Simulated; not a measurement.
# Nd2Rh4, PBE +U: a self-consistent calculation at fixed positions

Program: an electronic-structure code (development build), plane waves with its own PAW datasets. The cell is a known structure type with other elements put in, then strained and with its atoms displaced. It was generated, and needn't be a real material.

## Input

Lengths are in Å, energies in eV and positions fractional. Keys for the starting density, mixing and convergence are left out.

```yaml
crystal:
  lattice:
    - [0.062369, 3.699194, 3.707461]
    - [3.865985, -0.023426, 3.793257]
    - [3.829966, 3.748971, 0.012593]
  atoms:
    - { symbol: Nd, position: [0.991257, 0.004441, 0.996623], spin: 3.0 }
    - { symbol: Nd, position: [0.227772, 0.267873, 0.254451], spin: 3.0 }
    - { symbol: Rh, position: [0.601059, 0.615719, 0.633677], spin: 1.0 }
    - { symbol: Rh, position: [0.108388, 0.627032, 0.61753], spin: 1.0 }
    - { symbol: Rh, position: [0.61352, 0.627545, 0.135164], spin: 1.0 }
    - { symbol: Rh, position: [0.60756, 0.126661, 0.625368], spin: 1.0 }
kpoints:
  mp_grid: { grid: [4, 4, 4], shift: [0.5, 0.5, 0.0] }
magnetization:
  spin_polarized: true
scf:
  occupations: { method: fermi_dirac, width: 0.0292 }
hamiltonian:
  pseudopotentials: { kind: paw }
  xc: pbe
  hubbard:
    projectors: all-electron-ortho-atomic
    sites:
      - { species: Nd, l: f, u_eff: 5.57 }
      - { species: Rh, l: d, u_eff: 2.82 }
basis:
  ecutwfc: 420
```

## Result

- Free energy: -40268.0929 eV per cell, -6711.3488 eV per atom (its zero depends on the PAW datasets)
- Energy extrapolated to zero smearing: -40268.0890 eV per cell
- Valence electrons: 96
- k-points at the start of the run: 32
- Spin: collinear
- Total spin moment of the cell: about 5.9 μB

Electrons near each atom are the smooth valence density's integral over a sphere (radii in Å: Nd 1.40, Rh 1.40). The spheres may overlap, only waves up to 11 Å⁻¹ are summed, and the values aren't ionic charges. The spin moments are the program's own, from other spheres that don't overlap.

| Atom | Electrons | Spin moment, μB |
|---|---|---|
| Nd 1 | 11.59 | 3.04 |
| Nd 2 | 11.60 | 3.04 |
| Rh 3 | 16.49 | -0.10 |
| Rh 4 | 16.50 | -0.11 |
| Rh 5 | 16.49 | -0.09 |
| Rh 6 | 16.47 | -0.09 |

Long-wave Fourier components of the smooth valence density, as the integral over the cell of the density times exp(-iG·r), in electrons:

| h k l | d, Å | Re | Im |
|---|---|---|---|
| 0 1 0 | 4.403 | -11.3 | 9.26 |
| 1 1 1 | 4.366 | -9.13 | -10.1 |
| 0 0 1 | 4.348 | -10.6 | 9.54 |
| 1 0 0 | 4.271 | -10.6 | 8.12 |
| 0 1 1 | 3.816 | 1.74 | 1.10 |
| 1 1 0 | 3.743 | 0.91 | 0.17 |
| 1 0 1 | 3.735 | 0.57 | -0.31 |
| 1 2 1 | 2.708 | 11.3 | -2.45 |
| 1 1 2 | 2.679 | 10.8 | 2.67 |
| 0 1 -1 | 2.670 | 10.8 | -0.61 |
| 1 -1 0 | 2.659 | 10.7 | 1.26 |
| 1 0 -1 | 2.638 | 10.5 | 2.25 |
| 2 1 1 | 2.618 | 11.0 | -1.31 |
| 1 2 2 | 2.309 | 15.2 | -15.8 |

This state isn't known to be the ground state. An open f shell has many self-consistent states, and a run often ends in a higher one.
